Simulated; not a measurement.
# Ge6S10, a composed functional: a self-consistent calculation at fixed positions

Program: an electronic-structure code (development build), plane waves with its own PAW datasets. The cell is a known structure type with other elements put in, at an estimated volume. It was generated, and needn't be a real material.

## Input

Lengths are in Å, energies in eV and positions fractional. Keys for the starting density, mixing and convergence are left out.

```yaml
crystal:
  lattice:
    - [0.0, 0.0, 5.373881]
    - [5.450997, -5.450997, 2.68694]
    - [5.450997, 5.450997, -2.68694]
  atoms:
    - { symbol: Ge, position: [0.25, 0.0, 0.0] }
    - { symbol: Ge, position: [0.75, 0.0, 0.0] }
    - { symbol: S, position: [0.223, 0.864, 0.31] }
    - { symbol: S, position: [0.087, 0.69, 0.864] }
    - { symbol: S, position: [0.777, 0.136, 0.69] }
    - { symbol: S, position: [0.913, 0.31, 0.136] }
    - { symbol: S, position: [0.277, 0.31, 0.864] }
    - { symbol: S, position: [0.413, 0.864, 0.69] }
    - { symbol: S, position: [0.723, 0.69, 0.136] }
    - { symbol: S, position: [0.587, 0.136, 0.31] }
    - { symbol: S, position: [0.75, 0.5, 0.5] }
    - { symbol: S, position: [0.25, 0.5, 0.5] }
    - { symbol: Ge, position: [0.665, 0.5, 0.83] }
    - { symbol: Ge, position: [0.165, 0.17, 0.5] }
    - { symbol: Ge, position: [0.335, 0.5, 0.17] }
    - { symbol: Ge, position: [0.835, 0.83, 0.5] }
kpoints:
  mp_grid: { grid: [4, 3, 3], shift: [0.0, 0.0, 0.0] }
magnetization:
  spin_polarized: false
scf:
  occupations: { method: gaussian, width: 0.0953 }
  lower_state_search: "off"
hamiltonian:
  pseudopotentials: { kind: paw }
  xc:
    exchange: { pbe: { weight: 1.0, kappa: 1.177, mu: 0.2536 } }
    correlation: pbesol
basis:
  ecutwfc: 420
```

## Result

- Free energy: -35062.6102 eV per cell, -2191.4131 eV per atom (its zero depends on the PAW datasets)
- Energy extrapolated to zero smearing: -35062.5649 eV per cell
- Valence electrons: 144
- k-points at the start of the run: 14
- Spin: not polarised

Electrons near each atom are the smooth valence density's integral over a sphere (radii in Å: Ge 1.40, S 1.32). The spheres may overlap, only waves up to 11 Å⁻¹ are summed, and the values aren't ionic charges.

| Atom | Electrons |
|---|---|
| Ge 1 | 12.55 |
| Ge 2 | 12.55 |
| S 3 | 5.07 |
| S 4 | 5.07 |
| S 5 | 5.07 |
| S 6 | 5.07 |
| S 7 | 5.07 |
| S 8 | 5.07 |
| S 9 | 5.07 |
| S 10 | 5.07 |
| S 11 | 5.07 |
| S 12 | 5.07 |
| Ge 13 | 12.36 |
| Ge 14 | 12.36 |
| Ge 15 | 12.36 |
| Ge 16 | 12.36 |

Long-wave Fourier components of the smooth valence density, as its integral over the cell times exp(-iG·r), in electrons:

| h k l | d, Å | Re | Im |
|---|---|---|---|
| 0 0 1 | 7.709 | 8.01 | 0.00 |
| 0 1 0 | 7.709 | 8.01 | 0.00 |
| 0 1 1 | 5.451 | 1.23 | 0.00 |
| 0 1 -1 | 5.451 | 1.23 | 0.00 |
| 0 0 2 | 3.854 | 26.1 | 0.00 |
| 0 2 0 | 3.854 | 26.1 | 0.00 |
| 1 0 -2 | 3.611 | 22.1 | 0.00 |
| 1 1 1 | 3.611 | 22.1 | 0.00 |
| 1 -1 -1 | 3.611 | -22.1 | 0.00 |
| 1 1 -2 | 3.611 | -22.1 | 0.00 |
| 1 2 0 | 3.611 | -22.1 | 0.00 |
| 1 0 1 | 3.611 | -22.1 | 0.00 |
| 1 2 -1 | 3.611 | 22.1 | 0.00 |
| 1 -1 0 | 3.611 | 22.1 | 0.00 |

This state isn't known to be the ground state.
